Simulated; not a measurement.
# CH4, PBE0: a self-consistent calculation at fixed positions

Program: an electronic-structure code (development build), plane waves with its own PAW datasets. The system is an isolated atom, molecule or cluster in a periodic box.

## Input

Lengths are in Å, energies in eV and positions fractional. Keys for the starting density, mixing and convergence are left out.

```yaml
crystal:
  lattice:
    - [12.648441, 0.0, 0.0]
    - [0.0, 12.539774, 0.0]
    - [0.0, 0.0, 12.793274]
  atoms:
    - { symbol: C, position: [0.492254655, 0.499312492, 0.497917738] }
    - { symbol: H, position: [0.511448725, 0.554975482, 0.436206328] }
    - { symbol: H, position: [0.558798835, 0.448889179, 0.513471203] }
    - { symbol: H, position: [0.45284687, 0.514831311, 0.563793672] }
    - { symbol: H, position: [0.441201165, 0.445024518, 0.446439206] }
kpoints:
  mp_grid: { grid: [1, 1, 1], shift: [0, 0, 0] }
magnetization:
  spin_polarized: false
scf:
  occupations: { method: fixed }
hamiltonian:
  pseudopotentials: { kind: paw }
  xc: pbe0
basis:
  ecutwfc: 420
```

## Result

- Free energy: -315.5254 eV per cell, -63.1051 eV per atom (its zero depends on the PAW datasets)
- Valence electrons: 8
- k-points at the start of the run: 1
- Spin: not polarised

Electrons near each atom are the smooth valence density's integral over a sphere (radii in Å: C 1.06, H 0.66). The spheres may overlap, only waves up to 11 Å⁻¹ are summed, and the values aren't ionic charges.

| Atom | Electrons |
|---|---|
| C 1 | 4.68 |
| H 2 | 0.88 |
| H 3 | 0.90 |
| H 4 | 0.99 |
| H 5 | 0.81 |

Long-wave Fourier components of the smooth valence density, as its integral over the cell times exp(-iG·r), in electrons:

| h k l | d, Å | Re | Im |
|---|---|---|---|
| 0 0 1 | 12.793 | -7.59 | -0.28 |
| 1 0 0 | 12.648 | -7.60 | -0.40 |
| 0 1 0 | 12.540 | -7.61 | -0.23 |
| 1 0 1 | 8.995 | 7.20 | 0.64 |
| 1 0 -1 | 8.995 | 7.24 | 0.09 |
| 0 1 1 | 8.955 | 7.23 | 0.47 |
| 0 1 -1 | 8.955 | 7.22 | -0.02 |
| 1 1 0 | 8.905 | 7.23 | 0.57 |
| 1 -1 0 | 8.905 | 7.25 | 0.20 |
| 1 1 1 | 7.309 | -6.87 | -0.72 |
| 1 1 -1 | 7.309 | -6.88 | -0.36 |
| 1 -1 1 | 7.309 | -6.87 | -0.45 |
| 1 -1 -1 | 7.309 | -6.91 | 0.14 |
| 0 0 2 | 6.397 | 6.49 | 0.49 |

This state isn't known to be the ground state.
